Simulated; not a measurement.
# Os2N4, PBE: a self-consistent calculation at fixed positions

Program: an electronic-structure code (development build), plane waves with its own PAW datasets. The cell is a known structure type with other elements put in, then strained and with its atoms displaced. It was generated, and needn't be a real material.

## Input

Lengths are in Å, energies in eV and positions fractional. Keys for the starting density, mixing and convergence are left out.

```yaml
crystal:
  lattice:
    - [4.586642, 0.020124, 0.045783]
    - [0.020124, 4.620207, -0.128431]
    - [0.032391, -0.090863, 3.207201]
  atoms:
    - { symbol: Os, position: [0.026928, 0.009649, 0.120023] }
    - { symbol: Os, position: [0.541651, 0.469255, 0.596961] }
    - { symbol: "N", position: [0.344641, 0.311642, 0.0418] }
    - { symbol: "N", position: [0.169087, 0.797956, 0.505663] }
    - { symbol: "N", position: [0.697313, 0.688015, 0.01734] }
    - { symbol: "N", position: [0.79697, 0.192291, 0.540174] }
kpoints:
  mp_grid: { grid: [4, 4, 6], shift: [0.0, 0.5, 0.0] }
magnetization:
  spin_polarized: false
scf:
  occupations: { method: fermi_dirac }
  lower_state_search: "off"
hamiltonian:
  pseudopotentials: { kind: paw }
  xc: pbe
basis:
  ecutwfc: 420
```

## Result

- Free energy: -24299.4581 eV per cell, -4049.9097 eV per atom (its zero depends on the PAW datasets)
- Energy extrapolated to zero smearing: -24299.4022 eV per cell
- Valence electrons: 52
- k-points at the start of the run: 48
- Spin: not polarised

Electrons near each atom are the smooth valence density's integral over a sphere (radii in Å: Os 1.40, N 1.02). The spheres may overlap, only waves up to 11 Å⁻¹ are summed, and the values aren't ionic charges.

| Atom | Electrons |
|---|---|
| Os 1 | 15.60 |
| Os 2 | 16.04 |
| N 3 | 5.02 |
| N 4 | 4.98 |
| N 5 | 4.97 |
| N 6 | 5.30 |

Long-wave Fourier components of the smooth valence density, as its integral over the cell times exp(-iG·r), in electrons:

| h k l | d, Å | Re | Im |
|---|---|---|---|
| 0 1 0 | 4.615 | -0.26 | -3.00 |
| 1 0 0 | 4.586 | -0.23 | 1.95 |
| 1 1 0 | 3.268 | 21.4 | -1.27 |
| 1 -1 0 | 3.237 | 19.9 | -6.64 |
| 0 0 1 | 3.203 | -0.86 | -1.39 |
| 0 1 -1 | 2.703 | 7.15 | 10.2 |
| 1 0 1 | 2.651 | 3.71 | -11.2 |
| 1 0 -1 | 2.601 | 9.62 | 6.24 |
| 0 1 1 | 2.565 | 8.08 | -7.84 |
| 1 -1 1 | 2.341 | 9.52 | -1.06 |
| 1 1 -1 | 2.317 | -8.57 | -1.62 |
| 0 2 0 | 2.307 | 4.85 | 1.49 |
| 2 0 0 | 2.293 | 5.28 | -5.37 |
| 1 1 1 | 2.259 | -9.18 | -0.39 |

This state isn't known to be the ground state.
